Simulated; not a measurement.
# Y2Be4Ru2, r2SCAN: a self-consistent calculation at fixed positions

Program: an electronic-structure code (development build), plane waves with its own PAW datasets. The cell is a known structure type with other elements put in, at an estimated volume. It was generated, and needn't be a real material.

## Input

Lengths are in Å, energies in eV and positions fractional. Keys for the starting density, mixing and convergence are left out.

```yaml
crystal:
  lattice:
    - [3.4269636, 0.0, 0.0]
    - [0.0, 3.4269636, 0.0]
    - [0.0, 0.0, 8.70931891]
  atoms:
    - { symbol: "Y", position: [0.25, 0.25, 0.23757] }
    - { symbol: "Y", position: [0.75, 0.75, 0.76243] }
    - { symbol: Be, position: [0.75, 0.25, 0.0] }
    - { symbol: Be, position: [0.25, 0.75, 0.0] }
    - { symbol: Be, position: [0.75, 0.75, 0.33914] }
    - { symbol: Be, position: [0.25, 0.25, 0.66086] }
    - { symbol: Ru, position: [0.75, 0.25, 0.5] }
    - { symbol: Ru, position: [0.25, 0.75, 0.5] }
kpoints:
  mp_grid: { grid: [5, 5, 2], shift: [0.5, 0.5, 0.5] }
magnetization:
  spin_polarized: false
scf:
  occupations: { method: cold, width: 0.0306 }
  lower_state_search: "off"
hamiltonian:
  pseudopotentials: { kind: paw }
  xc: r2scan
basis:
  ecutwfc: 500
```

## Result

- Free energy: -19868.2985 eV per cell, -2483.5373 eV per atom (its zero depends on the PAW datasets)
- Energy extrapolated to zero smearing: -19868.2979 eV per cell
- Valence electrons: 62
- k-points at the start of the run: 6
- Spin: not polarised

Electrons near each atom are the smooth valence density's integral over a sphere (radii in Å: Y 1.40, Be 1.31, Ru 1.40). The spheres may overlap, only waves up to 11 Å⁻¹ are summed, and the values aren't ionic charges.

| Atom | Electrons |
|---|---|
| Y 1 | 9.36 |
| Y 2 | 9.36 |
| Be 3 | 1.80 |
| Be 4 | 1.80 |
| Be 5 | 2.95 |
| Be 6 | 2.95 |
| Ru 7 | 16.14 |
| Ru 8 | 16.14 |

Long-wave Fourier components of the smooth valence density, as its integral over the cell times exp(-iG·r), in electrons:

| h k l | d, Å | Re | Im |
|---|---|---|---|
| 0 0 1 | 8.709 | -26.9 | 0.00 |
| 0 0 2 | 4.355 | 11.3 | 0.00 |
| 0 1 1 | 3.189 | -10.0 | 0.00 |
| 0 1 -1 | 3.189 | 10.0 | 0.00 |
| 1 0 1 | 3.189 | -10.0 | 0.00 |
| 1 0 -1 | 3.189 | 10.0 | 0.00 |
| 0 0 3 | 2.903 | -18.9 | 0.00 |
| 0 1 2 | 2.693 | -2.21 | 0.00 |
| 0 1 -2 | 2.693 | 2.21 | 0.00 |
| 1 0 2 | 2.693 | -2.21 | 0.00 |
| 1 0 -2 | 2.693 | 2.21 | 0.00 |
| 1 1 0 | 2.423 | 7.22 | 0.00 |
| 1 -1 0 | 2.423 | -7.22 | 0.00 |
| 1 1 1 | 2.334 | -14.7 | 0.00 |

This state isn't known to be the ground state.
